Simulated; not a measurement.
# La2Au2Ge2, r2SCAN: a self-consistent calculation at fixed positions

Program: an electronic-structure code (development build), plane waves with its own PAW datasets. The cell is strained, with displaced atoms. It was generated, and needn't be a real material.

## Input

Lengths are in Å, energies in eV and positions fractional. Keys for the starting density, mixing and convergence are left out.

```yaml
crystal:
  lattice:
    - [4.37461, 0.032211, -0.019743]
    - [-2.15941, 3.784236, 0.013893]
    - [-0.036107, 0.008494, 8.03959]
  atoms:
    - { symbol: La, position: [0.943599, 0.99632, 0.997495] }
    - { symbol: La, position: [0.008243, 0.987868, 0.511283] }
    - { symbol: Au, position: [0.393005, 0.618943, 0.276048] }
    - { symbol: Au, position: [0.675014, 0.461782, 0.744749] }
    - { symbol: Ge, position: [0.279871, 0.674396, 0.757554] }
    - { symbol: Ge, position: [0.690885, 0.338651, 0.293111] }
kpoints:
  mp_grid: { grid: [5, 5, 3], shift: [0.0, 0.5, 0.5] }
magnetization:
  spin_polarized: false
scf:
  occupations: { method: gaussian, width: 0.085 }
  lower_state_search: "off"
hamiltonian:
  pseudopotentials: { kind: paw }
  xc: r2scan
basis:
  ecutwfc: 500
```

## Result

- Free energy: -47465.4946 eV per cell, -7910.9158 eV per atom (its zero depends on the PAW datasets)
- Energy extrapolated to zero smearing: -47465.4920 eV per cell
- Valence electrons: 88
- k-points at the start of the run: 38
- Spin: not polarised

Electrons near each atom are the smooth valence density's integral over a sphere (radii in Å: La 1.40, Au 1.40, Ge 1.40). The spheres may overlap, only waves up to 11 Å⁻¹ are summed, and the values aren't ionic charges.

| Atom | Electrons |
|---|---|
| La 1 | 8.20 |
| La 2 | 8.33 |
| Au 3 | 18.21 |
| Au 4 | 18.27 |
| Ge 5 | 13.49 |
| Ge 6 | 13.48 |

Long-wave Fourier components of the smooth valence density, as the integral over the cell of the density times exp(-iG·r), in electrons:

| h k l | d, Å | Re | Im |
|---|---|---|---|
| 0 0 1 | 8.039 | -6.38 | 1.48 |
| 0 0 2 | 4.020 | -36.8 | 9.91 |
| 1 0 0 | 3.815 | -12.4 | 4.84 |
| 0 1 0 | 3.800 | -23.4 | 7.24 |
| 1 -1 0 | 3.767 | 0.77 | -0.71 |
| 1 0 -1 | 3.456 | 2.38 | -6.57 |
| 0 1 1 | 3.438 | -2.94 | -0.96 |
| 1 0 1 | 3.438 | 2.55 | 6.04 |
| 0 1 -1 | 3.433 | 9.35 | 3.49 |
| 1 -1 -1 | 3.423 | -10.3 | 3.88 |
| 1 -1 1 | 3.400 | 11.5 | 2.34 |
| 1 0 -2 | 2.777 | 25.1 | 4.10 |
| 0 1 2 | 2.764 | 33.9 | -10.7 |
| 1 -1 -2 | 2.761 | 15.4 | 5.28 |

This state isn't known to be the ground state.
